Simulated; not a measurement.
# LuSb, r2SCAN with spin-orbit coupling: a self-consistent calculation at fixed positions

Program: an electronic-structure code (development build), plane waves with its own PAW datasets. The cell is a crystal's, with a point defect. It was generated, and needn't be a real material.

## Input

Lengths are in Å, energies in eV and positions fractional. Keys for the starting density, mixing and convergence are left out.

```yaml
crystal:
  lattice:
    - [-0.0881, 3.196247, 3.230418]
    - [2.890686, 0.011508, 3.13081]
    - [3.033002, 3.238955, -0.130807]
  atoms:
    - { symbol: Lu, position: [0.944673, 0.981682, 0.061658] }
    - { symbol: Sb, position: [0.533086, 0.519816, 0.450187] }
kpoints:
  mp_grid: { grid: [5, 5, 5], shift: [0.0, 0.0, 0.0] }
magnetization:
  noncollinear: true
  spin_orbit: true
scf:
  occupations: { method: gaussian, width: 0.1518 }
hamiltonian:
  pseudopotentials: { kind: paw_fr }
  xc: r2scan
basis:
  ecutwfc: 500
```

## Result

- Free energy: -21209.0461 eV per cell, -10604.5230 eV per atom (its zero depends on the PAW datasets)
- Energy extrapolated to zero smearing: -21209.0460 eV per cell
- Valence electrons: 40
- k-points at the start of the run: 63
- Spin: spinor wavefunctions, with every site's spin moment under 0.01 μB

Electrons near each atom are the smooth valence density's integral over a sphere (radii in Å: Lu 1.40, Sb 1.40). The spheres may overlap, only waves up to 11 Å⁻¹ are summed, and the values aren't ionic charges.

| Atom | Electrons |
|---|---|
| Lu 1 | 22.76 |
| Sb 2 | 13.35 |

Long-wave Fourier components of the smooth valence density, as its integral over the cell times exp(-iG·r), in electrons:

| h k l | d, Å | Re | Im |
|---|---|---|---|
| 0 0 1 | 3.759 | 7.64 | -10.6 |
| 1 0 0 | 3.692 | 7.61 | 8.69 |
| 1 1 1 | 3.554 | 8.42 | 1.60 |
| 0 1 0 | 3.533 | 8.43 | 3.42 |
| 1 1 0 | 3.239 | 24.9 | 4.87 |
| 1 0 1 | 3.211 | 27.2 | 0.28 |
| 0 1 1 | 3.000 | 25.2 | -2.91 |
| 0 1 -1 | 2.291 | 18.7 | 4.00 |
| 1 0 -1 | 2.286 | 16.4 | 6.18 |
| 2 1 1 | 2.271 | 19.5 | 4.30 |
| 1 1 2 | 2.211 | 19.4 | -2.36 |
| 1 -1 0 | 2.174 | 19.6 | 2.60 |
| 1 2 1 | 2.124 | 19.2 | 1.66 |
| 1 1 -1 | 1.988 | 3.76 | 12.9 |

This state isn't known to be the ground state.
